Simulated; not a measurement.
# H2Hf, PBE: a self-consistent calculation at fixed positions

Program: an electronic-structure code (development build), plane waves with its own PAW datasets. The cell matches entry 2310961 of the Crystallography Open Database, at 1.046 times its volume per atom.

## Input

Lengths are in Å, energies in eV and positions fractional. Keys for the starting density, mixing and convergence are left out.

```yaml
crystal:
  lattice:
    - [-1.765415, 1.765415, 2.213622]
    - [1.765415, -1.765415, 2.213622]
    - [1.765415, 1.765415, -2.213622]
  atoms:
    - { symbol: H, position: [0.75, 0.25, 0.5] }
    - { symbol: H, position: [0.25, 0.75, 0.5] }
    - { symbol: Hf, position: [0.0, 0.0, 0.0] }
kpoints:
  mp_grid: { grid: [6, 6, 7], shift: [0.0, 0.0, 0.0] }
magnetization:
  spin_polarized: false
scf:
  occupations: { method: fermi_dirac }
  lower_state_search: "off"
hamiltonian:
  pseudopotentials: { kind: paw }
  xc: pbe
basis:
  ecutwfc: 420
```

## Result

- Free energy: -15754.5037 eV per cell, -5251.5012 eV per atom (its zero depends on the PAW datasets)
- Energy extrapolated to zero smearing: -15754.4913 eV per cell
- Valence electrons: 28
- k-points at the start of the run: 76
- Spin: not polarised

Electrons near each atom are the smooth valence density's integral over a sphere (radii in Å: H 0.66, Hf 1.40). The spheres may overlap, only waves up to 11 Å⁻¹ are summed, and the values aren't ionic charges.

| Atom | Electrons |
|---|---|
| H 1 | 0.72 |
| H 2 | 0.72 |
| Hf 3 | 24.05 |

Long-wave Fourier components of the smooth valence density, as its integral over the cell times exp(-iG·r), in electrons:

| h k l | d, Å | Re | Im |
|---|---|---|---|
| 0 1 0 | 2.760 | 16.3 | 0.00 |
| 0 1 -1 | 2.760 | 16.3 | 0.00 |
| 1 0 0 | 2.760 | 16.3 | 0.00 |
| 1 0 -1 | 2.760 | 16.3 | 0.00 |
| 0 0 1 | 2.497 | 14.0 | 0.00 |
| 1 -1 0 | 2.497 | 14.0 | 0.00 |
| 1 1 -1 | 2.214 | 12.5 | 0.00 |
| 1 -1 1 | 1.765 | 11.0 | 0.00 |
| 1 -1 -1 | 1.765 | 11.0 | 0.00 |
| 2 0 -1 | 1.656 | 10.1 | 0.00 |
| 0 2 -1 | 1.656 | 10.1 | 0.00 |
| 1 1 0 | 1.656 | 10.1 | 0.00 |
| 1 1 -2 | 1.656 | 10.1 | 0.00 |
| 0 1 1 | 1.487 | 7.70 | 0.00 |

This state isn't known to be the ground state.
